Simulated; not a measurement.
# OsIO6H3, PBEsol with spin-orbit coupling: a self-consistent calculation at fixed positions

Program: an electronic-structure code (development build), plane waves with its own PAW datasets. The cell is a known structure type with other elements put in, then strained and with its atoms displaced. It was generated, and needn't be a real material.

## Input

Lengths are in Å, energies in eV and positions fractional. Keys for the starting density, mixing and convergence are left out.

```yaml
crystal:
  lattice:
    - [4.550625, 0.022017, 0.00478]
    - [2.236483, 4.545357, -0.009795]
    - [1.258226, 1.862956, 4.82526]
  atoms:
    - { symbol: Os, position: [0.998205, 0.002768, 0.005232] }
    - { symbol: I, position: [0.525493, 0.5218, 0.479665] }
    - { symbol: O, position: [0.776709, 0.43172, 0.728054] }
    - { symbol: O, position: [0.538141, 0.891531, 0.31672] }
    - { symbol: O, position: [0.505791, 0.128619, 0.664727] }
    - { symbol: H, position: [0.697052, 0.121925, 0.701273] }
    - { symbol: O, position: [0.267651, 0.579313, 0.248825] }
    - { symbol: O, position: [0.865641, 0.336805, 0.280258] }
    - { symbol: H, position: [0.937813, 0.276103, 0.43885] }
    - { symbol: O, position: [0.170958, 0.670432, 0.701358] }
    - { symbol: H, position: [0.213659, 0.549257, 0.882914] }
kpoints:
  mp_grid: { grid: [5, 4, 4], shift: [0.0, 0.5, 0.0] }
magnetization:
  noncollinear: true
  spin_orbit: true
scf:
  occupations: { method: gaussian, width: 0.2598 }
hamiltonian:
  pseudopotentials: { kind: paw_fr }
  xc: pbesol
basis:
  ecutwfc: 420
```

## Result

- Free energy: -22107.2739 eV per cell, -2009.7522 eV per atom (its zero depends on the PAW datasets)
- Energy extrapolated to zero smearing: -22107.1772 eV per cell
- Valence electrons: 72
- k-points at the start of the run: 40
- Spin: spinor wavefunctions, with every site's spin moment under 0.01 μB

Electrons near each atom are the smooth valence density's integral over a sphere (radii in Å: Os 1.40, I 1.40, O 0.95, H 0.66). The spheres may overlap, only waves up to 11 Å⁻¹ are summed, and the values aren't ionic charges.

| Atom | Electrons |
|---|---|
| Os 1 | 14.66 |
| I 2 | 18.42 |
| O 3 | 5.93 |
| O 4 | 5.81 |
| O 5 | 5.98 |
| H 6 | 1.31 |
| O 7 | 5.92 |
| O 8 | 6.12 |
| H 9 | 1.46 |
| O 10 | 6.02 |
| H 11 | 1.19 |

Long-wave Fourier components of the smooth valence density, as its integral over the cell times exp(-iG·r), in electrons:

| h k l | d, Å | Re | Im |
|---|---|---|---|
| 0 0 1 | 4.829 | -9.20 | -1.69 |
| 0 1 0 | 4.236 | -7.50 | 0.57 |
| 1 0 0 | 4.065 | -3.99 | 3.07 |
| 0 1 1 | 3.961 | 23.2 | 0.20 |
| 1 1 0 | 3.761 | 22.7 | -2.50 |
| 1 1 1 | 3.726 | -4.53 | 2.76 |
| 1 0 1 | 3.215 | 21.3 | -1.71 |
| 1 0 -1 | 3.014 | 22.1 | -4.00 |
| 0 1 -1 | 2.737 | 13.7 | -0.97 |
| 1 1 -1 | 2.539 | 6.43 | 2.79 |
| 0 1 2 | 2.520 | 4.30 | -1.36 |
| 1 2 1 | 2.510 | 7.74 | -1.08 |
| 1 1 2 | 2.507 | 19.3 | -1.99 |
| 1 -1 0 | 2.486 | -1.64 | 2.39 |

A later search on this cell and these settings reached a lower state, so the state above isn't the ground state.
